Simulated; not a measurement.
# C4H8, r2SCAN: a self-consistent calculation at fixed positions

Program: an electronic-structure code (development build), plane waves with its own PAW datasets. The system is an isolated atom, molecule or cluster in a periodic box.

## Input

Lengths are in Å, energies in eV and positions fractional. Keys for the starting density, mixing and convergence are left out.

```yaml
crystal:
  lattice:
    - [12.794577, 0.0, 0.0]
    - [0.0, 12.379921, 0.0]
    - [0.0, 0.0, 10.871495]
  atoms:
    - { symbol: C, position: [0.485210437, 0.600416167, 0.504556616] }
    - { symbol: C, position: [0.499261024, 0.492956153, 0.505160065] }
    - { symbol: C, position: [0.407544694, 0.419161664, 0.488340819] }
    - { symbol: C, position: [0.609433172, 0.446813258, 0.515720088] }
    - { symbol: H, position: [0.408619586, 0.631055257, 0.495839179] }
    - { symbol: H, position: [0.550946715, 0.653234381, 0.513417218] }
    - { symbol: H, position: [0.396392629, 0.396606949, 0.394879562] }
    - { symbol: H, position: [0.420323267, 0.346765619, 0.543775939] }
    - { symbol: H, position: [0.335527379, 0.459350391, 0.522081567] }
    - { symbol: H, position: [0.623413009, 0.422518518, 0.605120438] }
    - { symbol: H, position: [0.615010268, 0.380321835, 0.452035098] }
    - { symbol: H, position: [0.664472621, 0.506478814, 0.491479197] }
kpoints:
  mp_grid: { grid: [1, 1, 1], shift: [0.0, 0.0, 0.0] }
magnetization:
  spin_polarized: false
scf:
  occupations: { method: fermi_dirac }
  lower_state_search: "off"
hamiltonian:
  pseudopotentials: { kind: paw }
  xc: r2scan
basis:
  ecutwfc: 500
```

## Result

- Free energy: -1135.1886 eV per cell, -94.5991 eV per atom (its zero depends on the PAW datasets)
- Energy extrapolated to zero smearing: -1135.1886 eV per cell
- Valence electrons: 24
- k-points at the start of the run: 1
- Spin: not polarised

Electrons near each atom are the smooth valence density's integral over a sphere (radii in Å: C 1.06, H 0.66). The spheres may overlap, only waves up to 11 Å⁻¹ are summed, and the values aren't ionic charges.

| Atom | Electrons |
|---|---|
| C 1 | 4.65 |
| C 2 | 4.64 |
| C 3 | 4.68 |
| C 4 | 4.76 |
| H 5 | 0.92 |
| H 6 | 0.90 |
| H 7 | 0.91 |
| H 8 | 0.88 |
| H 9 | 0.86 |
| H 10 | 0.95 |
| H 11 | 0.90 |
| H 12 | 0.93 |

Long-wave Fourier components of the smooth valence density, as its integral over the cell times exp(-iG·r), in electrons:

| h k l | d, Å | Re | Im |
|---|---|---|---|
| 1 0 0 | 12.795 | -19.8 | -0.01 |
| 0 1 0 | 12.380 | -20.1 | -2.18 |
| 0 0 1 | 10.871 | -22.5 | 0.45 |
| 1 1 0 | 8.897 | 16.4 | 0.76 |
| 1 -1 0 | 8.897 | 16.6 | -1.41 |
| 1 0 1 | 8.285 | 18.0 | -0.32 |
| 1 0 -1 | 8.285 | 19.4 | 0.38 |
| 0 1 1 | 8.169 | 18.8 | 1.46 |
| 0 1 -1 | 8.169 | 19.0 | 2.29 |
| 1 1 1 | 6.885 | -14.7 | -0.02 |
| 1 1 -1 | 6.885 | -16.2 | -1.18 |
| 1 -1 1 | 6.885 | -15.2 | 1.21 |
| 1 -1 -1 | 6.885 | -16.1 | 1.11 |
| 2 0 0 | 6.397 | 10.3 | 0.61 |

This state isn't known to be the ground state.
